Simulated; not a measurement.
# Sn2Tl4As4S12, r2SCAN: a self-consistent calculation at fixed positions

Program: an electronic-structure code (development build), plane waves with its own PAW datasets. The cell is a crystal's, with a point defect. It was generated, and needn't be a real material. It carries a charge of -1 e.

## Input

Lengths are in Å, energies in eV and positions fractional. Keys for the starting density, mixing and convergence are left out.

```yaml
crystal:
  lattice:
    - [6.598064, -0.01643, -7.046858]
    - [-3.289561, 5.716071, 0.022099]
    - [6.602741, 0.041003, 7.051219]
  atoms:
    - { symbol: Sn, position: [0.951802, 0.964159, 0.971765] }
    - { symbol: Sn, position: [0.52755, 0.034666, 0.509179] }
    - { symbol: Tl, position: [0.480807, 0.643195, 0.831707] }
    - { symbol: As, position: [0.99321, 0.646482, 0.350522] }
    - { symbol: Tl, position: [0.033666, 0.330496, 0.614358] }
    - { symbol: Tl, position: [0.541306, 0.280167, 0.125252] }
    - { symbol: Tl, position: [0.205019, 0.656378, 0.132041] }
    - { symbol: As, position: [0.717341, 0.704947, 0.634698] }
    - { symbol: As, position: [0.28231, 0.329486, 0.359653] }
    - { symbol: As, position: [0.800729, 0.323277, 0.867636] }
    - { symbol: S, position: [0.23321, 0.344669, 0.992307] }
    - { symbol: S, position: [0.713366, 0.340346, 0.501442] }
    - { symbol: S, position: [0.429497, 0.879569, 0.221823] }
    - { symbol: S, position: [0.957993, 0.889517, 0.726578] }
    - { symbol: S, position: [0.203251, 0.842815, 0.943347] }
    - { symbol: S, position: [0.713117, 0.782916, 0.436299] }
    - { symbol: S, position: [0.301037, 0.658258, 0.513101] }
    - { symbol: S, position: [0.775436, 0.669381, 0.011716] }
    - { symbol: S, position: [0.038964, 0.122948, 0.267334] }
    - { symbol: S, position: [0.596316, 0.127502, 0.785457] }
    - { symbol: S, position: [0.331077, 0.183811, 0.57803] }
    - { symbol: S, position: [0.795686, 0.205174, 0.054264] }
kpoints:
  mp_grid: { grid: [2, 3, 2], shift: [0.5, 0.0, 0.5] }
magnetization:
  spin_polarized: false
scf:
  occupations: { method: fermi_dirac }
  lower_state_search: "off"
hamiltonian:
  pseudopotentials: { kind: paw }
  xc: r2scan
total_charge: -1
basis:
  ecutwfc: 500
```

## Result

- Free energy: -88229.1459 eV per cell, -4010.4157 eV per atom (its zero depends on the PAW datasets)
- Energy extrapolated to zero smearing: -88229.0199 eV per cell
- Valence electrons: 213
- k-points at the start of the run: 6
- Spin: not polarised

Electrons near each atom are the smooth valence density's integral over a sphere (radii in Å: Sn 1.40, Tl 1.40, As 1.40, S 1.32). The spheres may overlap, only waves up to 11 Å⁻¹ are summed, and the values aren't ionic charges.

| Atom | Electrons |
|---|---|
| Sn 1 | 12.47 |
| Sn 2 | 12.44 |
| Tl 3 | 11.20 |
| As 4 | 13.51 |
| Tl 5 | 11.15 |
| Tl 6 | 11.20 |
| Tl 7 | 11.92 |
| As 8 | 14.42 |
| As 9 | 14.18 |
| As 10 | 14.78 |
| S 11 | 5.46 |
| S 12 | 5.54 |
| S 13 | 5.69 |
| S 14 | 5.54 |
| S 15 | 5.24 |
| S 16 | 5.37 |
| S 17 | 5.43 |
| S 18 | 5.48 |
| S 19 | 5.34 |
| S 20 | 5.90 |
| S 21 | 5.27 |
| S 22 | 5.46 |

Long-wave Fourier components of the smooth valence density, as the integral over the cell of the density times exp(-iG·r), in electrons:

| h k l | d, Å | Re | Im |
|---|---|---|---|
| 0 0 1 | 8.910 | -2.78 | 3.39 |
| 1 0 0 | 8.870 | 2.92 | 9.02 |
| 1 0 -1 | 7.049 | 42.5 | 8.52 |
| 1 -1 0 | 5.989 | -2.97 | 0.85 |
| 0 1 -1 | 5.958 | 6.02 | -5.67 |
| 1 0 1 | 5.727 | -21.9 | 0.54 |
| 0 1 0 | 5.722 | -10.0 | -3.11 |
| 1 -1 1 | 5.708 | -15.2 | 5.15 |
| 1 -1 -1 | 4.460 | 8.99 | -10.2 |
| 0 0 2 | 4.455 | 19.4 | 4.67 |
| 2 -1 0 | 4.444 | 25.0 | -0.38 |
| 2 0 0 | 4.435 | 0.15 | 1.34 |
| 0 1 -2 | 4.429 | 10.2 | -0.93 |
| 1 1 -1 | 4.425 | 25.2 | -7.11 |

This state isn't known to be the ground state.
